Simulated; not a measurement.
# Cu2SiZnSe4, PBE with spin-orbit coupling: a self-consistent calculation at fixed positions

Program: an electronic-structure code (development build), plane waves with its own PAW datasets. The cell is a known structure type with other elements put in, then strained and with its atoms displaced. It was generated, and needn't be a real material.

## Input

Lengths are in Å, energies in eV and positions fractional. Keys for the starting density, mixing and convergence are left out.

```yaml
crystal:
  lattice:
    - [-0.002904, 5.577453, 0.151488]
    - [5.495232, -0.002904, 0.091189]
    - [2.656398, 2.638151, -5.600213]
  atoms:
    - { symbol: Cu, position: [0.191625, 0.69045, 0.530163] }
    - { symbol: Cu, position: [0.751843, 0.279517, 0.48219] }
    - { symbol: Si, position: [0.53089, 0.466698, 0.010297] }
    - { symbol: Zn, position: [0.008521, 0.00308, 0.004731] }
    - { symbol: Se, position: [0.316145, 0.347727, 0.806456] }
    - { symbol: Se, position: [0.611209, 0.125506, 0.243609] }
    - { symbol: Se, position: [0.902916, 0.8571, 0.70055] }
    - { symbol: Se, position: [0.129626, 0.652092, 0.247267] }
kpoints:
  mp_grid: { grid: [4, 4, 3], shift: [0.5, 0.5, 0.5] }
magnetization:
  noncollinear: true
  spin_orbit: true
scf:
  occupations: { method: fermi_dirac }
hamiltonian:
  pseudopotentials: { kind: paw_fr }
  xc: pbe
basis:
  ecutwfc: 420
```

## Result

- Free energy: -39083.5210 eV per cell, -4885.4401 eV per atom (its zero depends on the PAW datasets)
- Energy extrapolated to zero smearing: -39083.5139 eV per cell
- Valence electrons: 118
- k-points at the start of the run: 24
- Spin: spinor wavefunctions, with every site's spin moment under 0.01 μB

Electrons near each atom are the smooth valence density's integral over a sphere (radii in Å: Cu 1.40, Si 1.40, Zn 1.40, Se 1.40). The spheres may overlap, only waves up to 11 Å⁻¹ are summed, and the values aren't ionic charges.

| Atom | Electrons |
|---|---|
| Cu 1 | 19.18 |
| Cu 2 | 18.37 |
| Si 3 | 3.43 |
| Zn 4 | 11.61 |
| Se 5 | 15.28 |
| Se 6 | 15.26 |
| Se 7 | 15.30 |
| Se 8 | 15.30 |

Long-wave Fourier components of the smooth valence density, as its integral over the cell times exp(-iG·r), in electrons:

| h k l | d, Å | Re | Im |
|---|---|---|---|
| 0 0 1 | 5.713 | -19.8 | -0.68 |
| 1 0 0 | 5.116 | 18.9 | -4.84 |
| 0 1 0 | 5.014 | 0.93 | -0.62 |
| 1 0 1 | 4.906 | 4.12 | -0.47 |
| 0 1 1 | 4.889 | 8.93 | -8.86 |
| 1 -1 0 | 3.916 | -21.5 | -7.71 |
| 1 1 1 | 3.907 | -18.3 | -14.3 |
| 1 1 0 | 3.320 | 32.3 | 51.0 |
| 1 -1 -1 | 3.252 | 41.3 | -38.7 |
| 1 0 -1 | 3.225 | -9.49 | -13.1 |
| 1 -1 1 | 3.209 | 37.0 | 45.2 |
| 0 1 -1 | 3.178 | 14.4 | -3.84 |
| 1 1 2 | 3.138 | 42.4 | -38.2 |
| 0 1 2 | 3.084 | 16.5 | -10.7 |

This state isn't known to be the ground state.
